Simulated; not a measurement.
# Sn2W2O8, a composed functional: a self-consistent calculation at fixed positions

Program: an electronic-structure code (development build), plane waves with its own PAW datasets. The cell is a known structure type with other elements put in, at an estimated volume. It was generated, and needn't be a real material.

## Input

Lengths are in Å, energies in eV and positions fractional. Keys for the starting density, mixing and convergence are left out.

```yaml
crystal:
  lattice:
    - [0.0, 5.294242, 0.0]
    - [5.294242, 0.0, 0.0]
    - [2.647121, 2.647121, -5.870874]
  atoms:
    - { symbol: Sn, position: [0.875, 0.625, 0.75] }
    - { symbol: Sn, position: [0.125, 0.375, 0.25] }
    - { symbol: W, position: [0.375, 0.125, 0.75] }
    - { symbol: W, position: [0.625, 0.875, 0.25] }
    - { symbol: O, position: [0.14927, 0.27499, 0.91834] }
    - { symbol: O, position: [0.77499, 0.93239, 0.41834] }
    - { symbol: O, position: [0.43239, 0.80667, 0.91834] }
    - { symbol: O, position: [0.30667, 0.64927, 0.41834] }
    - { symbol: O, position: [0.85073, 0.72501, 0.08166] }
    - { symbol: O, position: [0.22501, 0.06761, 0.58166] }
    - { symbol: O, position: [0.56761, 0.19333, 0.08166] }
    - { symbol: O, position: [0.69333, 0.35073, 0.58166] }
kpoints:
  mp_grid: { grid: [4, 4, 3], shift: [0.0, 0.0, 0.0] }
magnetization:
  spin_polarized: false
scf:
  occupations: { method: fermi_dirac }
  lower_state_search: "off"
hamiltonian:
  pseudopotentials: { kind: paw }
  xc: { exchange: { slater: 0.46, b88: 0.54 }, correlation: lyp }
basis:
  ecutwfc: 420
```

## Result

- Free energy: -36826.6520 eV per cell, -3068.8877 eV per atom (its zero depends on the PAW datasets)
- Energy extrapolated to zero smearing: -36826.6520 eV per cell
- Valence electrons: 104
- k-points at the start of the run: 26
- Spin: not polarised

Electrons near each atom are the smooth valence density's integral over a sphere (radii in Å: Sn 1.40, W 1.40, O 0.95). The spheres may overlap, only waves up to 11 Å⁻¹ are summed, and the values aren't ionic charges.

| Atom | Electrons |
|---|---|
| Sn 1 | 11.95 |
| Sn 2 | 11.95 |
| W 3 | 14.41 |
| W 4 | 14.41 |
| O 5 | 5.78 |
| O 6 | 5.78 |
| O 7 | 5.78 |
| O 8 | 5.78 |
| O 9 | 5.78 |
| O 10 | 5.78 |
| O 11 | 5.78 |
| O 12 | 5.78 |

Long-wave Fourier components of the smooth valence density, as the integral over the cell of the density times exp(-iG·r), in electrons:

| h k l | d, Å | Re | Im |
|---|---|---|---|
| 0 1 0 | 4.826 | 4.83 | 0.00 |
| 0 1 1 | 4.826 | 4.83 | 0.00 |
| 1 0 0 | 4.826 | -4.83 | 0.00 |
| 1 0 1 | 4.826 | 4.83 | 0.00 |
| 1 1 0 | 3.156 | -33.1 | 0.00 |
| 1 -1 1 | 3.156 | 33.1 | 0.00 |
| 1 -1 -1 | 3.156 | -33.1 | 0.00 |
| 1 1 2 | 3.156 | 33.1 | 0.00 |
| 0 1 2 | 3.147 | -5.52 | 0.00 |
| 0 1 -1 | 3.147 | -5.52 | 0.00 |
| 1 0 2 | 3.147 | 5.52 | 0.00 |
| 1 0 -1 | 3.147 | -5.52 | 0.00 |
| 0 0 2 | 2.935 | -11.7 | 0.00 |
| 0 2 1 | 2.647 | 7.56 | 0.00 |

This state isn't known to be the ground state.
